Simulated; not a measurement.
# Lu4S8Mg2, RPBE: a self-consistent calculation at fixed positions

Program: an electronic-structure code (development build), plane waves with its own PAW datasets. The cell is a slab in vacuum. It was generated, and needn't be a real material.

## Input

Lengths are in Å, energies in eV and positions fractional. Keys for the starting density, mixing and convergence are left out.

```yaml
crystal:
  lattice:
    - [7.609608, 0.0, 0.0]
    - [3.91587, 6.451374, 0.0]
    - [0.0, 0.0, 21.52907904]
  atoms:
    - { symbol: Lu, position: [0.893423, 0.003891, 0.58943952] }
    - { symbol: Lu, position: [0.931585, 0.480351, 0.59834896] }
    - { symbol: Lu, position: [0.403201, 0.947156, 0.60518516] }
    - { symbol: Lu, position: [0.701543, 0.806075, 0.46609433] }
    - { symbol: S, position: [0.598763, 0.585526, 0.53580637] }
    - { symbol: S, position: [0.919745, 0.423671, 0.39481485] }
    - { symbol: S, position: [0.099933, 0.610036, 0.53217291] }
    - { symbol: S, position: [0.070167, 0.110204, 0.53799619] }
    - { symbol: S, position: [0.557759, 0.133936, 0.53466042] }
    - { symbol: S, position: [0.888554, 0.926076, 0.39543129] }
    - { symbol: S, position: [0.432633, 0.40544, 0.41340297] }
    - { symbol: S, position: [0.394804, 0.964265, 0.40186245] }
    - { symbol: Mg, position: [0.125844, 0.067675, 0.42892665] }
    - { symbol: Mg, position: [0.409827, 0.461007, 0.49931441] }
kpoints:
  mp_grid: { grid: [3, 3, 1], shift: [0.5, 0.5, 0.0] }
magnetization:
  spin_polarized: false
scf:
  occupations: { method: fermi_dirac }
  lower_state_search: "off"
hamiltonian:
  pseudopotentials: { kind: paw }
  xc: rpbe
efield:
  axis: 3
  dipole_correction: true
basis:
  ecutwfc: 420
```

## Result

- Free energy: -70079.6574 eV per cell, -5005.6898 eV per atom (its zero depends on the PAW datasets)
- Energy extrapolated to zero smearing: -70079.4487 eV per cell
- Valence electrons: 168
- k-points at the start of the run: 5
- Spin: not polarised

Electrons near each atom are the smooth valence density's integral over a sphere (radii in Å: Lu 1.40, S 1.32, Mg 1.40). The spheres may overlap, only waves up to 11 Å⁻¹ are summed, and the values aren't ionic charges.

| Atom | Electrons |
|---|---|
| Lu 1 | 23.11 |
| Lu 2 | 22.87 |
| Lu 3 | 22.73 |
| Lu 4 | 23.02 |
| S 5 | 5.50 |
| S 6 | 5.04 |
| S 7 | 5.53 |
| S 8 | 5.72 |
| S 9 | 5.55 |
| S 10 | 5.11 |
| S 11 | 5.25 |
| S 12 | 5.58 |
| Mg 13 | 9.82 |
| Mg 14 | 10.38 |

Long-wave Fourier components of the smooth valence density, as its integral over the cell times exp(-iG·r), in electrons:

| h k l | d, Å | Re | Im |
|---|---|---|---|
| 0 0 1 | 21.529 | -146 | 24.4 |
| 0 0 2 | 10.764 | 89.3 | -38.2 |
| 0 0 3 | 7.176 | -22.1 | 35.9 |
| 1 1 0 | 6.604 | -28.1 | -16.1 |
| 1 0 0 | 6.505 | 11.1 | 21.0 |
| 0 1 0 | 6.451 | 28.4 | 16.3 |
| 1 1 1 | 6.314 | 31.5 | 6.21 |
| 1 1 -1 | 6.314 | 16.0 | 16.1 |
| 1 0 1 | 6.227 | -10.2 | -11.1 |
| 1 0 -1 | 6.227 | -5.05 | -27.8 |
| 0 1 1 | 6.180 | -23.4 | -9.24 |
| 0 1 -1 | 6.180 | -22.9 | -21.6 |
| 1 1 2 | 5.629 | -23.8 | 6.81 |
| 1 1 -2 | 5.629 | -2.00 | -4.64 |

This state isn't known to be the ground state.
